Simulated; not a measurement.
# Tm2, r2SCAN: a self-consistent calculation at fixed positions

Program: an electronic-structure code (development build), plane waves with its own PAW datasets. The system is an isolated atom, molecule or cluster in a periodic box.

## Input

Lengths are in Å, energies in eV and positions fractional. Keys for the starting density, mixing and convergence are left out.

```yaml
crystal:
  lattice:
    - [12.229803, 0.0, 0.0]
    - [0.0, 11.914714, 0.0]
    - [0.0, 0.0, 12.652561]
  atoms:
    - { symbol: Tm, position: [0.300367, 0.028905, 0.991312] }
    - { symbol: Tm, position: [0.580641, 0.848191, 0.913222] }
kpoints:
  mp_grid: { grid: [1, 1, 1], shift: [0.0, 0.0, 0.0] }
magnetization:
  spin_polarized: false
scf:
  occupations: { method: fermi_dirac }
hamiltonian:
  pseudopotentials: { kind: paw }
  xc: r2scan
basis:
  ecutwfc: 500
```

## Result

- Free energy: -25839.8786 eV per cell, -12919.9393 eV per atom (its zero depends on the PAW datasets)
- Energy extrapolated to zero smearing: -25839.5768 eV per cell
- Valence electrons: 46
- k-points at the start of the run: 1
- Spin: not polarised

Electrons near each atom are the smooth valence density's integral over a sphere (radii in Å: Tm 1.40). The spheres may overlap, only waves up to 11 Å⁻¹ are summed, and the values aren't ionic charges.

| Atom | Electrons |
|---|---|
| Tm 1 | 20.76 |
| Tm 2 | 20.76 |

Long-wave Fourier components of the smooth valence density, as its integral over the cell times exp(-iG·r), in electrons:

| h k l | d, Å | Re | Im |
|---|---|---|---|
| 0 0 1 | 12.653 | 41.3 | 12.8 |
| 1 0 0 | 12.230 | -26.3 | -10.3 |
| 0 1 0 | 11.915 | 34.7 | 14.1 |
| 1 0 1 | 8.793 | -27.2 | -21.7 |
| 1 0 -1 | 8.793 | -18.5 | -1.37 |
| 0 1 1 | 8.674 | 22.9 | 18.8 |
| 0 1 -1 | 8.674 | 40.8 | 3.52 |
| 1 1 0 | 8.534 | -29.7 | -28.2 |
| 1 -1 0 | 8.534 | -5.24 | 0.06 |
| 1 1 1 | 7.075 | -20.5 | -36.5 |
| 1 1 -1 | 7.075 | -31.9 | -15.8 |
| 1 -1 1 | 7.075 | -14.5 | -4.28 |
| 1 -1 -1 | 7.075 | 4.87 | -1.57 |
| 0 0 2 | 6.326 | 29.9 | 20.5 |

This state isn't known to be the ground state.
